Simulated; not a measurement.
# Li2Te4Ba2, r2SCAN: a self-consistent calculation at fixed positions

Program: an electronic-structure code (development build), plane waves with its own PAW datasets. The cell is a known structure type with other elements put in, at an estimated volume. It was generated, and needn't be a real material.

## Input

Lengths are in Å, energies in eV and positions fractional. Keys for the starting density, mixing and convergence are left out.

```yaml
crystal:
  lattice:
    - [0.0, 6.468391, 0.0]
    - [6.468391, 0.0, 0.0]
    - [3.234196, 3.234196, -6.317713]
  atoms:
    - { symbol: Li, position: [0.5, 0.5, 0.0] }
    - { symbol: Li, position: [0.25, 0.75, 0.5] }
    - { symbol: Te, position: [0.375, 0.3868, 0.75] }
    - { symbol: Te, position: [0.6132, 0.125, 0.25] }
    - { symbol: Te, position: [0.875, 0.8632, 0.75] }
    - { symbol: Te, position: [0.1368, 0.625, 0.25] }
    - { symbol: Ba, position: [0.0, 0.0, 0.0] }
    - { symbol: Ba, position: [0.75, 0.25, 0.5] }
kpoints:
  mp_grid: { grid: [3, 3, 3], shift: [0.0, 0.0, 0.0] }
magnetization:
  spin_polarized: false
scf:
  occupations: { method: fermi_dirac, width: 0.0226 }
  lower_state_search: "off"
hamiltonian:
  pseudopotentials: { kind: paw }
  xc: r2scan
basis:
  ecutwfc: 500
```

## Result

- Free energy: -40321.0883 eV per cell, -5040.1360 eV per atom (its zero depends on the PAW datasets)
- Energy extrapolated to zero smearing: -40321.0776 eV per cell
- Valence electrons: 90
- k-points at the start of the run: 6
- Spin: not polarised

Electrons near each atom are the smooth valence density's integral over a sphere (radii in Å: Li 1.40, Te 1.40, Ba 1.40). The spheres may overlap, only waves up to 11 Å⁻¹ are summed, and the values aren't ionic charges.

| Atom | Electrons |
|---|---|
| Li 1 | 2.67 |
| Li 2 | 2.67 |
| Te 3 | 14.33 |
| Te 4 | 14.33 |
| Te 5 | 14.33 |
| Te 6 | 14.33 |
| Ba 7 | 7.67 |
| Ba 8 | 7.67 |

Long-wave Fourier components of the smooth valence density, as its integral over the cell times exp(-iG·r), in electrons:

| h k l | d, Å | Re | Im |
|---|---|---|---|
| 0 1 0 | 5.758 | 3.24 | -3.24 |
| 0 1 1 | 5.758 | 3.24 | 3.24 |
| 1 0 0 | 5.758 | 3.24 | 3.24 |
| 1 0 1 | 5.758 | 3.24 | -3.24 |
| 1 1 0 | 3.705 | 13.5 | 44.5 |
| 1 1 2 | 3.705 | 13.5 | -44.5 |
| 1 -1 1 | 3.705 | 13.5 | 44.5 |
| 1 -1 -1 | 3.705 | 13.5 | -44.5 |
| 0 1 2 | 3.530 | 3.60 | -3.60 |
| 0 1 -1 | 3.530 | 3.60 | 3.60 |
| 1 0 2 | 3.530 | 3.60 | 3.60 |
| 1 0 -1 | 3.530 | 3.60 | -3.60 |
| 0 2 1 | 3.234 | -28.2 | 0.00 |
| 2 0 1 | 3.234 | -28.2 | 0.00 |

This state isn't known to be the ground state.
